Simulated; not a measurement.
# Fe2Ti2O6, PBE +U: a self-consistent calculation at fixed positions

Program: an electronic-structure code (development build), plane waves with its own PAW datasets. The cell matches entry 9006335 of the Crystallography Open Database, at 0.996 times its volume per atom.

## Input

Lengths are in Å, energies in eV and positions fractional. Keys for the starting density, mixing and convergence are left out.

```yaml
crystal:
  lattice:
    - [2.55825807, 1.47701012, 4.58062085]
    - [-2.55825807, 1.47701012, 4.58062085]
    - [0.0, -2.95402024, 4.58062085]
  atoms:
    - { symbol: Fe, position: [0.2871, 0.2871, 0.2871], spin: 4.0 }
    - { symbol: Fe, position: [0.7871, 0.7871, 0.7871], spin: -4.0 }
    - { symbol: Ti, position: [0.0, 0.0, 0.0], spin: 1.0 }
    - { symbol: Ti, position: [0.5, 0.5, 0.5], spin: -1.0 }
    - { symbol: O, position: [0.109, 0.3638, 0.7195] }
    - { symbol: O, position: [0.7195, 0.109, 0.3638] }
    - { symbol: O, position: [0.3638, 0.7195, 0.109] }
    - { symbol: O, position: [0.2195, 0.8638, 0.609] }
    - { symbol: O, position: [0.8638, 0.609, 0.2195] }
    - { symbol: O, position: [0.609, 0.2195, 0.8638] }
kpoints:
  mp_grid: { grid: [4, 4, 4], shift: [0.5, 0.5, 0.5] }
magnetization:
  spin_polarized: true
scf:
  occupations: { method: fermi_dirac, width: 0.0163 }
hamiltonian:
  pseudopotentials: { kind: paw }
  xc: pbe
  hubbard:
    projectors: all-electron-ortho-atomic
    sites:
      - { species: Fe, l: d, u: 7.09, j: 0.93 }
      - { species: Ti, l: d, u: 5.1, j: 0.67 }
basis:
  ecutwfc: 420
```

## Result

- Free energy: -17361.4105 eV per cell, -1736.1410 eV per atom (its zero depends on the PAW datasets)
- Energy extrapolated to zero smearing: -17361.4105 eV per cell
- Valence electrons: 92
- k-points at the start of the run: 32 (the crystal's symmetry wasn't imposed)
- Spin: collinear
- Total spin moment of the cell: about 0.0 μB

Electrons near each atom are the smooth valence density's integral over a sphere (radii in Å: Fe 1.40, Ti 1.40, O 0.95). The spheres may overlap, only waves up to 11 Å⁻¹ are summed, and the values aren't ionic charges. The spin moments are the program's own, from other spheres that don't overlap.

| Atom | Electrons | Spin moment, μB |
|---|---|---|
| Fe 1 | 15.52 | 3.40 |
| Fe 2 | 15.52 | -3.40 |
| Ti 3 | 11.83 | -0.02 |
| Ti 4 | 11.83 | 0.02 |
| O 5 | 5.79 | 0.00 |
| O 6 | 5.79 | 0.00 |
| O 7 | 5.79 | 0.01 |
| O 8 | 5.79 | 0.00 |
| O 9 | 5.79 | 0.00 |
| O 10 | 5.79 | -0.01 |

Long-wave Fourier components of the smooth valence density, as its integral over the cell times exp(-iG·r), in electrons:

| h k l | d, Å | Re | Im |
|---|---|---|---|
| 0 1 1 | 3.724 | -2.37 | 13.3 |
| 1 0 1 | 3.724 | -2.41 | 13.3 |
| 1 1 0 | 3.724 | -2.37 | 13.3 |
| 1 2 1 | 2.715 | 22.3 | -17.8 |
| 2 1 1 | 2.715 | 22.3 | -17.7 |
| 1 1 2 | 2.715 | 22.3 | -17.7 |
| 1 -1 0 | 2.558 | 21.7 | 0.00 |
| 0 1 -1 | 2.558 | 21.7 | 0.00 |
| 1 0 -1 | 2.558 | 21.6 | 0.00 |
| 1 2 2 | 2.336 | 0.00 | 0.02 |
| 2 2 1 | 2.336 | 0.01 | -0.02 |
| 2 2 2 | 2.290 | -8.21 | 4.19 |
| 0 2 1 | 2.233 | -16.0 | -6.13 |
| 2 0 1 | 2.233 | 15.9 | 6.10 |

This state isn't known to be the ground state.
